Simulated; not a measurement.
# O6Ba2YOs, r2SCAN: a self-consistent calculation at fixed positions

Program: an electronic-structure code (development build), plane waves with its own PAW datasets. The cell is a known structure type with other elements put in, then strained and with its atoms displaced. It was generated, and needn't be a real material.

## Input

Lengths are in Å, energies in eV and positions fractional. Keys for the starting density, mixing and convergence are left out.

```yaml
crystal:
  lattice:
    - [0.008312, 4.160695, 4.209064]
    - [4.21702, -0.001485, 4.218862]
    - [4.206216, 4.159689, 0.009318]
  atoms:
    - { symbol: O, position: [0.746217, 0.268585, 0.263674] }
    - { symbol: O, position: [0.243805, 0.752107, 0.258497] }
    - { symbol: O, position: [0.294312, 0.719911, 0.737986] }
    - { symbol: O, position: [0.747603, 0.253108, 0.751135] }
    - { symbol: O, position: [0.260258, 0.282452, 0.704785] }
    - { symbol: O, position: [0.721489, 0.7488, 0.253179] }
    - { symbol: Ba, position: [0.258669, 0.251985, 0.238994] }
    - { symbol: Ba, position: [0.72349, 0.755107, 0.770057] }
    - { symbol: "Y", position: [0.999382, 0.006623, 0.999956] }
    - { symbol: Os, position: [0.483243, 0.516722, 0.502299] }
kpoints:
  mp_grid: { grid: [4, 4, 4], shift: [0.5, 0.0, 0.5] }
magnetization:
  spin_polarized: false
scf:
  occupations: { method: fermi_dirac }
  lower_state_search: "off"
hamiltonian:
  pseudopotentials: { kind: paw }
  xc: r2scan
basis:
  ecutwfc: 500
```

## Result

- Free energy: -30608.5097 eV per cell, -3060.8510 eV per atom (its zero depends on the PAW datasets)
- Energy extrapolated to zero smearing: -30608.3929 eV per cell
- Valence electrons: 83
- k-points at the start of the run: 32
- Spin: not polarised

Electrons near each atom are the smooth valence density's integral over a sphere (radii in Å: O 0.95, Ba 1.40, Y 1.40, Os 1.40). The spheres may overlap, only waves up to 11 Å⁻¹ are summed, and the values aren't ionic charges.

| Atom | Electrons |
|---|---|
| O 1 | 5.70 |
| O 2 | 5.74 |
| O 3 | 5.78 |
| O 4 | 5.71 |
| O 5 | 5.74 |
| O 6 | 5.72 |
| Ba 7 | 7.36 |
| Ba 8 | 7.36 |
| Y 9 | 9.29 |
| Os 10 | 15.40 |

Long-wave Fourier components of the smooth valence density, as its integral over the cell times exp(-iG·r), in electrons:

| h k l | d, Å | Re | Im |
|---|---|---|---|
| 0 1 0 | 4.849 | -7.16 | 0.94 |
| 1 1 1 | 4.847 | -6.28 | -0.12 |
| 1 0 0 | 4.834 | -8.63 | -1.09 |
| 0 0 1 | 4.833 | -6.06 | -0.11 |
| 1 1 0 | 4.209 | 18.6 | -1.08 |
| 0 1 1 | 4.207 | 18.6 | -1.57 |
| 1 0 1 | 4.161 | 17.7 | 1.40 |
| 1 2 1 | 2.982 | 12.1 | -1.32 |
| 1 0 -1 | 2.969 | 12.1 | 3.87 |
| 1 -1 0 | 2.959 | 11.7 | 5.00 |
| 0 1 -1 | 2.959 | 12.0 | 1.27 |
| 2 1 1 | 2.959 | 11.5 | -2.35 |
| 1 1 2 | 2.958 | 11.5 | 2.75 |
| 1 2 0 | 2.539 | -1.37 | 0.14 |

This state isn't known to be the ground state.
